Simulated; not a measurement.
# NaO2Cu, a composed functional: a self-consistent calculation at fixed positions

Program: an electronic-structure code (development build), plane waves with its own PAW datasets. The cell is strained, with displaced atoms. It was generated, and needn't be a real material.

## Input

Lengths are in Å, energies in eV and positions fractional. Keys for the starting density, mixing and convergence are left out.

```yaml
crystal:
  lattice:
    - [-0.003086, 2.725348, -0.001492]
    - [3.162675, -1.366241, -0.001823]
    - [-0.050836, 1.365582, -5.194613]
  atoms:
    - { symbol: Na, position: [0.519757, 0.509008, 0.502767] }
    - { symbol: O, position: [0.336648, 0.890355, 0.236397] }
    - { symbol: O, position: [0.649363, 0.102981, 0.771424] }
    - { symbol: Cu, position: [0.010907, 0.997912, 0.004142] }
kpoints:
  mp_grid: { grid: [5, 4, 2], shift: [0, 0, 0] }
magnetization:
  spin_polarized: false
scf:
  occupations: { method: fermi_dirac }
hamiltonian:
  pseudopotentials: { kind: paw }
  xc:
    exchange: hjs_pbesol
    correlation: pbesol
    exx: { coeff: 0.226, omega: 0.166 }
basis:
  ecutwfc: 420
```

## Result

The hybrid ran on the mesh above. Its free energy and density were then corrected to a 7×6×4 mesh, by adding the change that a PBEsol run showed between the two meshes.

- Free energy: -9199.8123 eV per cell, -2299.9531 eV per atom (its zero depends on the PAW datasets)
- Valence electrons: 40
- k-points at the start of the run: 22
- Spin: not polarised

Electrons near each atom are the smooth valence density's integral over a sphere (radii in Å: Na 1.40, O 0.95, Cu 1.40). The spheres may overlap, only waves up to 11 Å⁻¹ are summed, and the values aren't ionic charges.

| Atom | Electrons |
|---|---|
| Na 1 | 8.51 |
| O 2 | 5.65 |
| O 3 | 5.66 |
| Cu 4 | 19.70 |

Long-wave Fourier components of the smooth valence density, as its integral over the cell times exp(-iG·r), in electrons:

| h k l | d, Å | Re | Im |
|---|---|---|---|
| 0 0 1 | 5.194 | 10.3 | -0.34 |
| 0 1 0 | 3.161 | 15.1 | 0.73 |
| 0 1 -1 | 2.711 | 15.6 | 0.08 |
| 0 1 1 | 2.690 | 25.7 | -0.67 |
| 0 0 2 | 2.597 | 11.8 | -0.53 |
| 1 -1 1 | 2.437 | 3.71 | -0.87 |
| 1 0 0 | 2.433 | 2.68 | -0.32 |
| 1 -1 0 | 2.433 | 11.7 | -1.64 |
| 1 0 1 | 2.430 | 12.1 | -2.21 |
| 1 -1 2 | 2.034 | 22.1 | -2.23 |
| 1 0 -1 | 2.030 | 21.6 | -0.73 |
| 1 -1 -1 | 2.025 | 7.32 | -0.30 |
| 1 0 2 | 2.025 | 8.28 | -0.53 |
| 0 1 -2 | 2.015 | 0.63 | 0.48 |

This state isn't known to be the ground state.
